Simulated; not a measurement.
# Se4Nd2Rb2, PBE +U: a self-consistent calculation at fixed positions

Program: an electronic-structure code (development build), plane waves with its own PAW datasets. The cell matches entry 4318772 of the Crystallography Open Database, at 0.999 times its volume per atom.

## Input

Lengths are in Å, energies in eV and positions fractional. Keys for the starting density, mixing and convergence are left out.

```yaml
crystal:
  lattice:
    - [2.16082448, 1.24755112, 7.88735173]
    - [-4.32164896, 2.49510224, 15.77470346]
    - [0.0, -2.49510224, 7.88735173]
  atoms:
    - { symbol: Se, position: [0.23382, 0.11691, 0.23382] }
    - { symbol: Se, position: [0.23382, 0.61691, 0.23382] }
    - { symbol: Se, position: [0.76618, 0.38309, 0.76618] }
    - { symbol: Se, position: [0.76618, 0.88309, 0.76618] }
    - { symbol: Nd, position: [0.5, 0.25, 0.5], spin: 3.0 }
    - { symbol: Nd, position: [0.5, 0.75, 0.5], spin: -3.0 }
    - { symbol: Rb, position: [0.0, 0.0, 0.0] }
    - { symbol: Rb, position: [0.0, 0.5, 0.0] }
kpoints:
  mp_grid: { grid: [5, 3, 5], shift: [0.5, 0.5, 0.5] }
magnetization:
  spin_polarized: true
scf:
  occupations: { method: fermi_dirac }
hamiltonian:
  pseudopotentials: { kind: paw }
  xc: pbe
  hubbard: { projectors: atomic, sites: [{ species: Nd, l: f, u_eff: 5.0 }] }
basis:
  ecutwfc: 420
```

## Result

- Free energy: -43085.3476 eV per cell, -5385.6685 eV per atom (its zero depends on the PAW datasets)
- Energy extrapolated to zero smearing: -43085.3476 eV per cell
- Valence electrons: 110
- k-points at the start of the run: 38 (the crystal's symmetry wasn't imposed)
- Spin: collinear
- Total spin moment of the cell: about 0.0 μB

Electrons near each atom are the smooth valence density's integral over a sphere (radii in Å: Se 1.40, Nd 1.40, Rb 1.40). The spheres may overlap, only waves up to 11 Å⁻¹ are summed, and the values aren't ionic charges. The spin moments are the program's own, from other spheres that don't overlap.

| Atom | Electrons | Spin moment, μB |
|---|---|---|
| Se 1 | 15.10 | -0.01 |
| Se 2 | 15.10 | 0.01 |
| Se 3 | 15.10 | -0.01 |
| Se 4 | 15.10 | 0.01 |
| Nd 5 | 11.37 | 3.01 |
| Nd 6 | 11.37 | -3.01 |
| Rb 7 | 7.46 | 0.00 |
| Rb 8 | 7.46 | 0.00 |

Long-wave Fourier components of the smooth valence density, as its integral over the cell times exp(-iG·r), in electrons:

| h k l | d, Å | Re | Im |
|---|---|---|---|
| 1 2 1 | 7.887 | -26.9 | 0.00 |
| 2 4 2 | 3.944 | -13.7 | 0.00 |
| 0 2 0 | 3.697 | -0.59 | 0.00 |
| 1 0 0 | 3.697 | -0.59 | 0.00 |
| 0 0 1 | 3.697 | -0.59 | 0.00 |
| 0 2 1 | 3.568 | -21.8 | 0.00 |
| 1 0 1 | 3.568 | -21.8 | 0.00 |
| 1 2 0 | 3.568 | -21.8 | 0.00 |
| 1 4 1 | 3.163 | 64.4 | 0.00 |
| 2 2 1 | 3.163 | 64.4 | 0.00 |
| 1 2 2 | 3.163 | 64.4 | 0.00 |
| 2 2 2 | 2.936 | 16.5 | 0.00 |
| 1 4 2 | 2.936 | 16.5 | 0.00 |
| 2 4 1 | 2.936 | 16.5 | 0.00 |

This state isn't known to be the ground state. An open f shell has many self-consistent states, and a run often ends in a higher one.
